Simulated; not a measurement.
# Sb2Au2Sr4, r2SCAN: a self-consistent calculation at fixed positions

Program: an electronic-structure code (development build), plane waves with its own PAW datasets. The cell is a known structure type with other elements put in, then strained and with its atoms displaced. It was generated, and needn't be a real material.

## Input

Lengths are in Å, energies in eV and positions fractional. Keys for the starting density, mixing and convergence are left out.

```yaml
crystal:
  lattice:
    - [5.062938, 4.141337, -6.4e-05]
    - [5.059035, -4.136549, 0.002839]
    - [-0.001747, 0.002243, -6.381141]
  atoms:
    - { symbol: Sb, position: [0.197599, 0.770644, 0.765221] }
    - { symbol: Sb, position: [0.80392, 0.189196, 0.275157] }
    - { symbol: Au, position: [0.528622, 0.449443, 0.012599] }
    - { symbol: Au, position: [0.488449, 0.517626, 0.5248] }
    - { symbol: Sr, position: [0.634746, 0.026428, 0.7446] }
    - { symbol: Sr, position: [0.33345, 0.050537, 0.24559] }
    - { symbol: Sr, position: [0.969149, 0.637915, 0.245688] }
    - { symbol: Sr, position: [0.005644, 0.330582, 0.773596] }
kpoints:
  mp_grid: { grid: [3, 3, 3], shift: [0.0, 0.0, 0.5] }
magnetization:
  spin_polarized: false
scf:
  occupations: { method: fermi_dirac }
  lower_state_search: "off"
hamiltonian:
  pseudopotentials: { kind: paw }
  xc: r2scan
basis:
  ecutwfc: 500
```

## Result

- Free energy: -53550.7399 eV per cell, -6693.8425 eV per atom (its zero depends on the PAW datasets)
- Energy extrapolated to zero smearing: -53550.6261 eV per cell
- Valence electrons: 108
- k-points at the start of the run: 14
- Spin: not polarised

Electrons near each atom are the smooth valence density's integral over a sphere (radii in Å: Sb 1.40, Au 1.40, Sr 1.40). The spheres may overlap, only waves up to 11 Å⁻¹ are summed, and the values aren't ionic charges.

| Atom | Electrons |
|---|---|
| Sb 1 | 13.09 |
| Sb 2 | 13.15 |
| Au 3 | 17.77 |
| Au 4 | 17.75 |
| Sr 5 | 8.01 |
| Sr 6 | 7.99 |
| Sr 7 | 7.99 |
| Sr 8 | 8.02 |

Long-wave Fourier components of the smooth valence density, as its integral over the cell times exp(-iG·r), in electrons:

| h k l | d, Å | Re | Im |
|---|---|---|---|
| 1 0 0 | 6.411 | -18.5 | 2.10 |
| 0 1 0 | 6.405 | -20.1 | -7.37 |
| 0 0 1 | 6.381 | 0.70 | 1.36 |
| 1 1 0 | 5.061 | 37.6 | 4.18 |
| 1 0 1 | 4.523 | 14.1 | -1.60 |
| 0 1 -1 | 4.522 | 12.3 | -1.74 |
| 1 0 -1 | 4.522 | -12.0 | 2.94 |
| 0 1 1 | 4.519 | -13.7 | -7.04 |
| 1 -1 0 | 4.139 | -2.81 | -4.01 |
| 1 1 -1 | 3.966 | 0.38 | -2.20 |
| 1 1 1 | 3.964 | -3.01 | 5.63 |
| 1 -1 1 | 3.474 | -8.94 | -13.2 |
| 1 -1 -1 | 3.471 | 6.40 | -6.64 |
| 2 0 0 | 3.205 | 15.6 | -1.55 |

This state isn't known to be the ground state.
